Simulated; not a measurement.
# Ca4H8, a composed functional: a self-consistent calculation at fixed positions

Program: an electronic-structure code (development build), plane waves with its own PAW datasets. The cell is a slab in vacuum. It was generated, and needn't be a real material.

## Input

Lengths are in Å, energies in eV and positions fractional. Keys for the starting density, mixing and convergence are left out.

```yaml
crystal:
  lattice:
    - [3.583084, 0.0, 0.0]
    - [-0.019665, -6.085993, 0.0]
    - [0.0, 0.0, 23.05774136]
  atoms:
    - { symbol: Ca, position: [0.254339, 0.274835, 0.38795985] }
    - { symbol: Ca, position: [0.748345, 0.314482, 0.54067372] }
    - { symbol: Ca, position: [0.238227, 0.858875, 0.61260577] }
    - { symbol: Ca, position: [0.740555, 0.780647, 0.45802575] }
    - { symbol: H, position: [0.235674, 0.084461, 0.47948133] }
    - { symbol: H, position: [0.738401, 0.572215, 0.63136025] }
    - { symbol: H, position: [0.244138, 0.591852, 0.52293119] }
    - { symbol: H, position: [0.737465, 0.979813, 0.36863975] }
    - { symbol: H, position: [0.241163, 0.242448, 0.59737645] }
    - { symbol: H, position: [0.741244, 0.389778, 0.44528078] }
    - { symbol: H, position: [0.255273, 0.66491, 0.40026425] }
    - { symbol: H, position: [0.747986, 0.928119, 0.55578248] }
kpoints:
  mp_grid: { grid: [5, 3, 1], shift: [0.5, 0.5, 0.0] }
magnetization:
  spin_polarized: false
scf:
  occupations: { method: fermi_dirac, width: 0.0119 }
  lower_state_search: "off"
hamiltonian:
  pseudopotentials: { kind: paw }
  xc: { exchange: { slater: 0.25, b88: 0.75 }, correlation: vwn5 }
efield:
  axis: 3
  dipole_correction: true
  amplitude: -0.286
basis:
  ecutwfc: 420
```

## Result

- Free energy: -7437.7264 eV per cell, -619.8105 eV per atom (its zero depends on the PAW datasets)
- Energy extrapolated to zero smearing: -7437.7264 eV per cell
- Valence electrons: 48
- k-points at the start of the run: 8
- Spin: not polarised

Electrons near each atom are the smooth valence density's integral over a sphere (radii in Å: Ca 1.40, H 0.66). The spheres may overlap, only waves up to 11 Å⁻¹ are summed, and the values aren't ionic charges.

| Atom | Electrons |
|---|---|
| Ca 1 | 8.35 |
| Ca 2 | 8.42 |
| Ca 3 | 8.37 |
| Ca 4 | 8.39 |
| H 5 | 0.64 |
| H 6 | 0.61 |
| H 7 | 0.65 |
| H 8 | 0.62 |
| H 9 | 0.67 |
| H 10 | 0.69 |
| H 11 | 0.65 |
| H 12 | 0.69 |

Long-wave Fourier components of the smooth valence density, as the integral over the cell of the density times exp(-iG·r), in electrons:

| h k l | d, Å | Re | Im |
|---|---|---|---|
| 0 0 1 | 23.058 | -41.0 | 0.01 |
| 0 0 2 | 11.529 | 23.5 | 0.05 |
| 0 0 3 | 7.686 | -4.15 | -0.15 |
| 0 1 0 | 6.086 | 1.94 | -0.85 |
| 0 1 1 | 5.885 | -5.88 | 2.59 |
| 0 1 -1 | 5.885 | 3.61 | -1.18 |
| 0 0 4 | 5.764 | -8.82 | 0.19 |
| 0 1 2 | 5.382 | 4.79 | -3.15 |
| 0 1 -2 | 5.382 | -6.40 | 2.57 |
| 0 1 3 | 4.771 | 1.71 | 1.91 |
| 0 1 -3 | 4.771 | 3.83 | -2.55 |
| 0 0 5 | 4.612 | 11.9 | -0.12 |
| 0 1 4 | 4.185 | -10.7 | 0.99 |
| 0 1 -4 | 4.185 | 3.40 | 0.79 |

This state isn't known to be the ground state.
